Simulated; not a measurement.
# Ta2P2, PBE: a self-consistent calculation at fixed positions

Program: an electronic-structure code (development build), plane waves with its own PAW datasets. The cell is strained, with displaced atoms. It was generated, and needn't be a real material.

## Input

Lengths are in Å, energies in eV and positions fractional. Keys for the starting density, mixing and convergence are left out.

```yaml
crystal:
  lattice:
    - [0.061405, 3.348203, -0.059995]
    - [3.356662, 0.061405, -0.038466]
    - [1.774819, 1.807408, -5.953805]
  atoms:
    - { symbol: Ta, position: [0.000361, 0.988531, 0.999341] }
    - { symbol: Ta, position: [0.7555, 0.258268, 0.504008] }
    - { symbol: P, position: [0.504332, 0.490943, 0.999618] }
    - { symbol: P, position: [0.239549, 0.75837, 0.497168] }
kpoints:
  mp_grid: { grid: [6, 6, 3], shift: [0.5, 0.5, 0.0] }
magnetization:
  spin_polarized: false
scf:
  occupations: { method: gaussian, width: 0.1023 }
  lower_state_search: "off"
hamiltonian:
  pseudopotentials: { kind: paw }
  xc: pbe
basis:
  ecutwfc: 420
```

## Result

- Free energy: -21375.8684 eV per cell, -5343.9671 eV per atom (its zero depends on the PAW datasets)
- Energy extrapolated to zero smearing: -21375.8602 eV per cell
- Valence electrons: 36
- k-points at the start of the run: 54
- Spin: not polarised

Electrons near each atom are the smooth valence density's integral over a sphere (radii in Å: Ta 1.40, P 1.39). The spheres may overlap, only waves up to 11 Å⁻¹ are summed, and the values aren't ionic charges.

| Atom | Electrons |
|---|---|
| Ta 1 | 11.48 |
| Ta 2 | 11.49 |
| P 3 | 5.19 |
| P 4 | 5.19 |

Long-wave Fourier components of the smooth valence density, as its integral over the cell times exp(-iG·r), in electrons:

| h k l | d, Å | Re | Im |
|---|---|---|---|
| 0 0 1 | 5.901 | 0.00 | 0.26 |
| 1 0 1 | 3.248 | 4.44 | -5.00 |
| 0 1 1 | 3.245 | 5.54 | 5.48 |
| 0 1 0 | 3.208 | 4.73 | -4.61 |
| 1 0 0 | 3.189 | 5.40 | 5.04 |
| 0 0 2 | 2.950 | 16.4 | -0.20 |
| 1 0 2 | 2.593 | 4.78 | 4.23 |
| 0 1 2 | 2.580 | 3.61 | -3.76 |
| 0 1 -1 | 2.526 | 4.10 | 4.33 |
| 1 0 -1 | 2.506 | 3.87 | -4.01 |
| 1 1 1 | 2.413 | 0.02 | 0.89 |
| 1 -1 0 | 2.327 | -0.01 | -0.58 |
| 1 1 2 | 2.265 | 10.1 | -0.19 |
| 1 1 0 | 2.202 | 9.48 | -0.04 |

This state isn't known to be the ground state.
